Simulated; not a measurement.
# EuGeS4Li2, PBE +U: a self-consistent calculation at fixed positions

Program: an electronic-structure code (development build), plane waves with its own PAW datasets. The cell is strained, with displaced atoms. It was generated, and needn't be a real material.

## Input

Lengths are in Å, energies in eV and positions fractional. Keys for the starting density, mixing and convergence are left out.

```yaml
crystal:
  lattice:
    - [-3.220378, 3.195568, 3.746976]
    - [3.21068, -3.127749, 3.681056]
    - [3.339402, 3.246774, -3.689303]
  atoms:
    - { symbol: Eu, position: [0.976133, 0.989022, 0.960987], spin: 7.0 }
    - { symbol: Ge, position: [0.477556, 0.532036, 0.987755] }
    - { symbol: S, position: [0.420487, 0.419652, 0.592343] }
    - { symbol: S, position: [0.498348, 0.084644, 0.978896] }
    - { symbol: S, position: [0.840738, 0.831242, 0.409414] }
    - { symbol: S, position: [0.113504, 0.517496, 0.997106] }
    - { symbol: Li, position: [0.738332, 0.231625, 0.497965] }
    - { symbol: Li, position: [0.264459, 0.764819, 0.508067] }
kpoints:
  mp_grid: { grid: [4, 4, 4], shift: [0.5, 0.5, 0.5] }
magnetization:
  spin_polarized: true
scf:
  occupations: { method: fermi_dirac }
hamiltonian:
  pseudopotentials: { kind: paw }
  xc: pbe
  hubbard:
    projectors: all-electron-ortho-atomic
    sites:
      - { species: Eu, l: f, u_eff: 3.27 }
      - { species: S, l: p, u_eff: 0.0 }
    v: [{ species: [Eu, S], l: [f, p], v: 0.72, r_cut: 3.297 }]
basis:
  ecutwfc: 420
```

## Result

- Free energy: -17087.7088 eV per cell, -2135.9636 eV per atom (its zero depends on the PAW datasets)
- Energy extrapolated to zero smearing: -17087.7081 eV per cell
- Valence electrons: 61
- k-points at the start of the run: 32
- Spin: collinear
- Total spin moment of the cell: about 7.0 μB

Electrons near each atom are the smooth valence density's integral over a sphere (radii in Å: Eu 1.40, Ge 1.40, S 1.32, Li 1.40). The spheres may overlap, only waves up to 11 Å⁻¹ are summed, and the values aren't ionic charges. The spin moments are the program's own, from other spheres that don't overlap.

| Atom | Electrons | Spin moment, μB |
|---|---|---|
| Eu 1 | 14.86 | 6.79 |
| Ge 2 | 13.49 | 0.01 |
| S 3 | 5.55 | 0.00 |
| S 4 | 5.35 | -0.02 |
| S 5 | 5.45 | -0.01 |
| S 6 | 5.49 | -0.01 |
| Li 7 | 2.83 | 0.00 |
| Li 8 | 2.95 | 0.00 |

Long-wave Fourier components of the smooth valence density, as its integral over the cell times exp(-iG·r), in electrons:

| h k l | d, Å | Re | Im |
|---|---|---|---|
| 1 0 -1 | 4.919 | -1.43 | -2.39 |
| 1 0 0 | 4.909 | -1.53 | -1.03 |
| 0 1 0 | 4.904 | -0.06 | 3.20 |
| 0 1 -1 | 4.822 | -1.29 | 0.47 |
| 0 0 1 | 4.677 | 21.0 | 4.87 |
| 1 -1 0 | 4.508 | 20.3 | 4.89 |
| 1 1 -1 | 3.714 | 12.4 | -4.07 |
| 1 -1 -1 | 3.273 | 13.5 | 1.56 |
| 1 -1 1 | 3.219 | 12.8 | 7.19 |
| 1 1 0 | 2.924 | 18.6 | 9.13 |
| 1 1 -2 | 2.893 | 18.6 | 3.39 |
| 2 0 -1 | 2.888 | 24.8 | -5.31 |
| 0 2 -1 | 2.846 | 24.4 | -12.8 |
| 0 1 1 | 2.757 | 1.44 | 0.69 |

This state isn't known to be the ground state.
